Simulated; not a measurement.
# CoGa5U, PBE with spin-orbit coupling: a self-consistent calculation at fixed positions

Program: an electronic-structure code (development build), plane waves with its own PAW datasets. The cell matches entry 1524451 of the Crystallography Open Database, at 1.008 times its volume per atom.

## Input

Lengths are in Å, energies in eV and positions fractional. Keys for the starting density, mixing and convergence are left out.

```yaml
crystal:
  lattice:
    - [4.24768001, 0.0, 0.0]
    - [0.0, 4.24768001, 0.0]
    - [0.0, 0.0, 6.74682852]
  atoms:
    - { symbol: Co, position: [0.0, 0.0, 0.5], spin: 3, spin_axis: [0.0, 0.0, 1.0] }
    - { symbol: Ga, position: [0.5, 0.5, 0.0] }
    - { symbol: U, position: [0.0, 0.0, 0.0], spin: 2, spin_axis: [0.0, 0.0, 1.0] }
    - { symbol: Ga, position: [0.0, 0.5, 0.3082] }
    - { symbol: Ga, position: [0.5, 0.0, 0.3082] }
    - { symbol: Ga, position: [0.0, 0.5, 0.6918] }
    - { symbol: Ga, position: [0.5, 0.0, 0.6918] }
kpoints:
  mp_grid: { grid: [4, 4, 3], shift: [0.5, 0.5, 0.0] }
magnetization:
  noncollinear: true
  spin_orbit: true
scf:
  occupations: { method: methfessel_paxton, width: 0.0368 }
hamiltonian:
  pseudopotentials: { kind: paw_fr }
  xc: pbe
basis:
  ecutwfc: 420
```

## Result

- Free energy: -38219.7052 eV per cell, -5459.9579 eV per atom (its zero depends on the PAW datasets)
- Energy extrapolated to zero smearing: -38219.7054 eV per cell
- Valence electrons: 96
- k-points at the start of the run: 6
- Spin: spinor wavefunctions
- Total spin moment of the cell: about (0.0, 0.0, 0.6) μB

Electrons near each atom are the smooth valence density's integral over a sphere (radii in Å: Co 1.39, Ga 1.40, U 1.40). The spheres may overlap, only waves up to 11 Å⁻¹ are summed, and the values aren't ionic charges. The spin moments are the program's own, under a smooth weight round each atom that overlaps its neighbours', so an atom can show some of a neighbour's spin and they needn't add up to the total.

| Atom | Electrons | Spin moment (x, y, z), μB |
|---|---|---|
| Co 1 | 17.03 | 0.00, 0.00, -0.09 |
| Ga 2 | 12.04 | 0.00, 0.00, 0.02 |
| U 3 | 10.87 | 0.00, 0.00, 0.46 |
| Ga 4 | 12.17 | 0.00, 0.00, 0.00 |
| Ga 5 | 12.17 | 0.00, 0.00, 0.00 |
| Ga 6 | 12.17 | 0.00, 0.00, 0.00 |
| Ga 7 | 12.17 | 0.00, 0.00, 0.00 |

Long-wave Fourier components of the smooth valence density, as the integral over the cell of the density times exp(-iG·r), in electrons:

| h k l | d, Å | Re | Im |
|---|---|---|---|
| 0 0 1 | 6.747 | -9.59 | 0.00 |
| 0 1 0 | 4.248 | 12.5 | 0.00 |
| 1 0 0 | 4.248 | 12.5 | 0.00 |
| 0 1 1 | 3.595 | -16.7 | 0.00 |
| 0 1 -1 | 3.595 | -16.7 | 0.00 |
| 1 0 1 | 3.595 | -16.7 | 0.00 |
| 1 0 -1 | 3.595 | -16.7 | 0.00 |
| 0 0 2 | 3.373 | 0.90 | 0.00 |
| 1 1 0 | 3.004 | -9.31 | 0.00 |
| 1 -1 0 | 3.004 | -9.31 | 0.00 |
| 1 1 1 | 2.744 | 13.5 | 0.00 |
| 1 1 -1 | 2.744 | 13.5 | 0.00 |
| 1 -1 1 | 2.744 | 13.5 | 0.00 |
| 1 -1 -1 | 2.744 | 13.5 | 0.00 |

This state isn't known to be the ground state. An open f shell has many self-consistent states, and a run often ends in a higher one.
